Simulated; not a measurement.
# Sr2Pt6Al4, PBE: a self-consistent calculation at fixed positions

Program: an electronic-structure code (development build), plane waves with its own PAW datasets. The cell is strained, with displaced atoms. It was generated, and needn't be a real material.

## Input

Lengths are in Å, energies in eV and positions fractional. Keys for the starting density, mixing and convergence are left out.

```yaml
crystal:
  lattice:
    - [5.597713, -0.001129, 0.023728]
    - [-2.783518, 4.926444, 3.866302]
    - [2.816151, -4.961944, 3.934741]
  atoms:
    - { symbol: Sr, position: [0.057926, 0.007786, 0.998779] }
    - { symbol: Sr, position: [0.989019, 0.528139, 0.49347] }
    - { symbol: Pt, position: [0.490116, 0.229614, 0.268149] }
    - { symbol: Pt, position: [0.521301, 0.735098, 0.732648] }
    - { symbol: Pt, position: [0.578835, 0.532424, 0.975302] }
    - { symbol: Pt, position: [0.499515, 0.030489, 0.521389] }
    - { symbol: Pt, position: [0.913301, 0.478833, 0.991467] }
    - { symbol: Pt, position: [0.065026, 0.975786, 0.448434] }
    - { symbol: Al, position: [0.607786, 0.619582, 0.368609] }
    - { symbol: Al, position: [0.727357, 0.195019, 0.802274] }
    - { symbol: Al, position: [0.328191, 0.857083, 0.159378] }
    - { symbol: Al, position: [0.375388, 0.337499, 0.671821] }
kpoints:
  mp_grid: { grid: [4, 3, 3], shift: [0.5, 0.5, 0.0] }
magnetization:
  spin_polarized: false
scf:
  occupations: { method: fermi_dirac }
  lower_state_search: "off"
hamiltonian:
  pseudopotentials: { kind: paw }
  xc: pbe
basis:
  ecutwfc: 420
```

## Result

- Free energy: -84379.2400 eV per cell, -7031.6033 eV per atom (its zero depends on the PAW datasets)
- Energy extrapolated to zero smearing: -84379.1686 eV per cell
- Valence electrons: 140
- k-points at the start of the run: 18
- Spin: not polarised

Electrons near each atom are the smooth valence density's integral over a sphere (radii in Å: Sr 1.40, Pt 1.40, Al 1.40). The spheres may overlap, only waves up to 11 Å⁻¹ are summed, and the values aren't ionic charges.

| Atom | Electrons |
|---|---|
| Sr 1 | 8.11 |
| Sr 2 | 8.18 |
| Pt 3 | 17.44 |
| Pt 4 | 17.19 |
| Pt 5 | 17.70 |
| Pt 6 | 17.31 |
| Pt 7 | 17.80 |
| Pt 8 | 17.43 |
| Al 9 | 2.76 |
| Al 10 | 3.10 |
| Al 11 | 3.24 |
| Al 12 | 2.86 |

Long-wave Fourier components of the smooth valence density, as its integral over the cell times exp(-iG·r), in electrons:

| h k l | d, Å | Re | Im |
|---|---|---|---|
| 0 0 1 | 6.151 | -3.42 | 0.67 |
| 0 1 0 | 6.097 | 0.05 | 0.90 |
| 0 1 -1 | 4.944 | -17.4 | 9.12 |
| 1 -1 1 | 4.872 | -17.1 | 0.09 |
| 1 0 0 | 4.870 | -20.6 | 7.80 |
| 1 0 1 | 4.566 | -1.79 | 8.90 |
| 1 -1 0 | 4.530 | 0.81 | -24.6 |
| 0 1 1 | 3.900 | -60.0 | -7.78 |
| 1 -1 2 | 3.364 | 5.03 | -7.02 |
| 1 0 -1 | 3.348 | 9.60 | 20.0 |
| 1 1 0 | 3.345 | -2.47 | -18.0 |
| 1 -2 1 | 3.332 | -0.79 | 7.58 |
| 0 0 2 | 3.076 | 27.9 | 8.83 |
| 1 0 2 | 3.062 | 28.0 | 12.8 |

This state isn't known to be the ground state.
